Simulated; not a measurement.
# Al2V4O8, PBE +U: a self-consistent calculation at fixed positions

Program: an electronic-structure code (development build), plane waves with its own PAW datasets. The cell is strained, with displaced atoms. It was generated, and needn't be a real material.

## Input

Lengths are in Å, energies in eV and positions fractional. Keys for the starting density, mixing and convergence are left out.

```yaml
crystal:
  lattice:
    - [-0.049379, 4.091482, 4.073664]
    - [4.102438, -0.040893, 4.065178]
    - [4.153489, 4.134047, -0.091944]
  atoms:
    - { symbol: Al, position: [0.018735, 0.017645, 0.952301] }
    - { symbol: Al, position: [0.228582, 0.292448, 0.260185] }
    - { symbol: V, position: [0.631624, 0.628006, 0.620058] }
    - { symbol: V, position: [0.13095, 0.604787, 0.632173] }
    - { symbol: V, position: [0.646269, 0.595563, 0.105002] }
    - { symbol: V, position: [0.601615, 0.102591, 0.650268] }
    - { symbol: O, position: [0.37068, 0.346053, 0.396876] }
    - { symbol: O, position: [0.372623, 0.884226, 0.889505] }
    - { symbol: O, position: [0.388784, 0.364156, 0.848828] }
    - { symbol: O, position: [0.864449, 0.396815, 0.879566] }
    - { symbol: O, position: [0.84382, 0.368254, 0.371544] }
    - { symbol: O, position: [0.87597, 0.877424, 0.896064] }
    - { symbol: O, position: [0.399634, 0.857503, 0.35319] }
    - { symbol: O, position: [0.882305, 0.854021, 0.375481] }
kpoints:
  mp_grid: { grid: [4, 4, 4], shift: [0.5, 0.0, 0.5] }
magnetization:
  spin_polarized: true
scf:
  occupations: { method: fermi_dirac }
hamiltonian:
  pseudopotentials: { kind: paw }
  xc: pbe
  hubbard:
    projectors: all-electron-ortho-atomic
    sites: [{ species: V, l: d, u_eff: 3.19 }]
basis:
  ecutwfc: 420
```

## Result

- Free energy: -17266.4165 eV per cell, -1233.3155 eV per atom (its zero depends on the PAW datasets)
- Energy extrapolated to zero smearing: -17266.4078 eV per cell
- Valence electrons: 106
- k-points at the start of the run: 32
- Spin: collinear
- Total spin moment of the cell: about 0.0 μB

Electrons near each atom are the smooth valence density's integral over a sphere (radii in Å: Al 1.40, V 1.40, O 0.95). The spheres may overlap, only waves up to 11 Å⁻¹ are summed, and the values aren't ionic charges. The spin moments are the program's own, from other spheres that don't overlap.

| Atom | Electrons | Spin moment, μB |
|---|---|---|
| Al 1 | 4.39 | 0.00 |
| Al 2 | 3.70 | 0.00 |
| V 3 | 12.75 | 1.86 |
| V 4 | 12.83 | -1.95 |
| V 5 | 13.11 | -1.38 |
| V 6 | 13.01 | 1.55 |
| O 7 | 5.93 | 0.01 |
| O 8 | 5.92 | -0.01 |
| O 9 | 5.83 | -0.01 |
| O 10 | 5.96 | 0.00 |
| O 11 | 5.82 | -0.01 |
| O 12 | 5.86 | 0.00 |
| O 13 | 5.72 | 0.02 |
| O 14 | 5.75 | -0.02 |

Long-wave Fourier components of the smooth valence density, as the integral over the cell of the density times exp(-iG·r), in electrons:

| h k l | d, Å | Re | Im |
|---|---|---|---|
| 0 0 1 | 4.845 | -11.2 | 15.7 |
| 1 0 0 | 4.778 | -14.8 | 14.6 |
| 0 1 0 | 4.766 | -14.8 | 12.4 |
| 1 1 1 | 4.703 | -11.7 | -17.7 |
| 0 1 1 | 4.152 | 1.45 | 0.06 |
| 1 0 1 | 4.133 | 2.76 | 0.22 |
| 1 1 0 | 4.114 | -4.76 | -0.31 |
| 1 0 -1 | 2.958 | 0.56 | 4.37 |
| 0 1 -1 | 2.946 | 1.14 | 0.54 |
| 1 1 2 | 2.929 | 1.05 | -2.11 |
| 1 -1 0 | 2.929 | 0.50 | -4.21 |
| 1 2 1 | 2.887 | 0.18 | 4.53 |
| 2 1 1 | 2.886 | 0.69 | 1.89 |
| 0 1 2 | 2.522 | 7.52 | 14.1 |

This state isn't known to be the ground state.
